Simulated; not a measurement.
# O8Be6Sr2, PBE: a self-consistent calculation at fixed positions

Program: an electronic-structure code (development build), plane waves with its own PAW datasets. The cell is strained, with displaced atoms. It was generated, and needn't be a real material.

## Input

Lengths are in Å, energies in eV and positions fractional. Keys for the starting density, mixing and convergence are left out.

```yaml
crystal:
  lattice:
    - [4.51863, 0.048295, 0.063279]
    - [-2.21749, 3.937077, -0.128746]
    - [0.122948, -0.21786, 8.846911]
  atoms:
    - { symbol: O, position: [0.659135, 0.346296, 0.255348] }
    - { symbol: O, position: [0.353136, 0.682491, 0.734023] }
    - { symbol: Be, position: [0.034312, 0.000661, 0.996617] }
    - { symbol: Be, position: [0.031803, 0.017658, 0.503119] }
    - { symbol: O, position: [0.676935, 0.976999, 0.012198] }
    - { symbol: O, position: [0.329446, 0.366499, 0.489563] }
    - { symbol: O, position: [0.987132, 0.639495, 0.989232] }
    - { symbol: O, position: [0.644442, 0.999967, 0.490468] }
    - { symbol: O, position: [0.30101, 0.312827, 0.997877] }
    - { symbol: O, position: [0.011304, 0.649815, 0.506091] }
    - { symbol: Sr, position: [0.321464, 0.655312, 0.248028] }
    - { symbol: Sr, position: [0.679117, 0.341318, 0.732919] }
    - { symbol: Be, position: [0.291616, 0.615276, 0.583388] }
    - { symbol: Be, position: [0.331751, 0.63991, 0.915645] }
    - { symbol: Be, position: [0.673035, 0.319697, 0.076751] }
    - { symbol: Be, position: [0.666611, 0.340054, 0.440761] }
kpoints:
  mp_grid: { grid: [5, 5, 2], shift: [0.5, 0.5, 0.0] }
magnetization:
  spin_polarized: false
scf:
  occupations: { method: fermi_dirac }
  lower_state_search: "off"
hamiltonian:
  pseudopotentials: { kind: paw }
  xc: pbe
basis:
  ecutwfc: 420
```

## Result

- Free energy: -12205.3359 eV per cell, -762.8335 eV per atom (its zero depends on the PAW datasets)
- Energy extrapolated to zero smearing: -12205.3359 eV per cell
- Valence electrons: 80
- k-points at the start of the run: 26
- Spin: not polarised

Electrons near each atom are the smooth valence density's integral over a sphere (radii in Å: O 0.95, Be 1.31, Sr 1.40). The spheres may overlap, only waves up to 11 Å⁻¹ are summed, and the values aren't ionic charges.

| Atom | Electrons |
|---|---|
| O 1 | 5.81 |
| O 2 | 5.92 |
| Be 3 | 5.80 |
| Be 4 | 4.03 |
| O 5 | 5.85 |
| O 6 | 6.00 |
| O 7 | 5.88 |
| O 8 | 5.82 |
| O 9 | 5.96 |
| O 10 | 5.93 |
| Sr 11 | 8.12 |
| Sr 12 | 8.14 |
| Be 13 | 6.71 |
| Be 14 | 4.18 |
| Be 15 | 4.23 |
| Be 16 | 4.96 |

Long-wave Fourier components of the smooth valence density, as the integral over the cell of the density times exp(-iG·r), in electrons:

| h k l | d, Å | Re | Im |
|---|---|---|---|
| 0 0 1 | 8.836 | -1.67 | -0.27 |
| 0 0 2 | 4.418 | 13.0 | -1.47 |
| 1 0 0 | 3.961 | -10.5 | -0.81 |
| 0 1 0 | 3.957 | -13.9 | 0.33 |
| 1 -1 0 | 3.885 | -11.7 | 2.19 |
| 0 1 -1 | 3.680 | 2.98 | 0.12 |
| 1 -1 1 | 3.623 | 3.14 | -0.72 |
| 1 0 1 | 3.615 | 2.04 | 1.42 |
| 1 0 -1 | 3.614 | 2.51 | -0.20 |
| 0 1 1 | 3.546 | 0.85 | -0.13 |
| 1 -1 -1 | 3.494 | 2.26 | 0.81 |
| 0 1 -2 | 3.023 | 8.02 | -0.63 |
| 1 -1 2 | 2.991 | 9.13 | 3.46 |
| 1 0 2 | 2.950 | 10.9 | -0.20 |

This state isn't known to be the ground state.
